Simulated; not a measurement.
# Mn2Al4C5, PBE +U: a self-consistent calculation at fixed positions

Program: an electronic-structure code (development build), plane waves with its own PAW datasets. The cell is a known structure type with other elements put in, at an estimated volume. It was generated, and needn't be a real material.

## Input

Lengths are in Å, energies in eV and positions fractional. Keys for the starting density, mixing and convergence are left out.

```yaml
crystal:
  lattice:
    - [3.245967, 0.0, 0.0]
    - [-1.622983, 0.937033, 13.338183]
    - [1.622983, -2.8111, 0.0]
  atoms:
    - { symbol: Mn, position: [0.6298, 0.8894, 0.6298], spin: 4.5 }
    - { symbol: Al, position: [0.1752, 0.5256, 0.1752] }
    - { symbol: Al, position: [0.352, 0.056, 0.352] }
    - { symbol: C, position: [0.0, 0.0, 0.0] }
    - { symbol: C, position: [0.266, 0.798, 0.266] }
    - { symbol: Al, position: [0.0696, 0.2088, 0.0696] }
    - { symbol: Mn, position: [0.8984, 0.6952, 0.8984], spin: 4.5 }
    - { symbol: C, position: [0.5303, 0.5909, 0.5303] }
    - { symbol: C, position: [0.3993, 0.1979, 0.3993] }
    - { symbol: Al, position: [0.4502, 0.3506, 0.4502] }
    - { symbol: C, position: [0.1283, 0.3849, 0.1283] }
kpoints:
  mp_grid: { grid: [6, 2, 6], shift: [0.5, 0.5, 0.5] }
magnetization:
  spin_polarized: true
scf:
  occupations: { method: fermi_dirac }
hamiltonian:
  pseudopotentials: { kind: paw }
  xc: pbe
  hubbard:
    sites: [{ species: Mn, l: d, u_eff: 5.19 }]
    projectors: all-electron-ortho-atomic
basis:
  ecutwfc: 420
```

## Result

- Free energy: -11194.2370 eV per cell, -1017.6579 eV per atom (its zero depends on the PAW datasets)
- Energy extrapolated to zero smearing: -11194.1782 eV per cell
- Valence electrons: 62
- k-points at the start of the run: 21
- Spin: collinear
- Total spin moment of the cell: about 6.3 μB

Electrons near each atom are the smooth valence density's integral over a sphere (radii in Å: Mn 1.40, Al 1.40, C 1.06). The spheres may overlap, only waves up to 11 Å⁻¹ are summed, and the values aren't ionic charges. The spin moments are the program's own, from other spheres that don't overlap.

| Atom | Electrons | Spin moment, μB |
|---|---|---|
| Mn 1 | 14.26 | 3.85 |
| Al 2 | 2.92 | -0.01 |
| Al 3 | 3.15 | 0.00 |
| C 4 | 3.86 | -0.27 |
| C 5 | 3.59 | -0.81 |
| Al 6 | 3.38 | 0.00 |
| Mn 7 | 14.19 | 3.96 |
| C 8 | 3.80 | -0.36 |
| C 9 | 4.32 | -0.06 |
| Al 10 | 3.30 | -0.01 |
| C 11 | 4.15 | -0.09 |

Long-wave Fourier components of the smooth valence density, as its integral over the cell times exp(-iG·r), in electrons:

| h k l | d, Å | Re | Im |
|---|---|---|---|
| 0 1 0 | 13.338 | 5.34 | 17.3 |
| 0 2 0 | 6.669 | -7.22 | 3.85 |
| 0 3 0 | 4.446 | 4.65 | 4.72 |
| 0 4 0 | 3.334 | -7.77 | 12.6 |
| 0 0 1 | 2.804 | 0.60 | 7.24 |
| 1 0 0 | 2.804 | 0.60 | 7.24 |
| 1 -1 1 | 2.804 | 0.60 | -7.24 |
| 0 1 -1 | 2.784 | 5.32 | -0.88 |
| 1 0 1 | 2.784 | 5.32 | -0.87 |
| 1 -1 0 | 2.784 | 5.32 | 0.88 |
| 0 1 1 | 2.706 | -16.4 | 5.83 |
| 1 1 0 | 2.706 | -16.4 | 5.83 |
| 1 -2 1 | 2.706 | -16.4 | -5.83 |
| 0 5 0 | 2.668 | -7.81 | -2.54 |

This state isn't known to be the ground state.
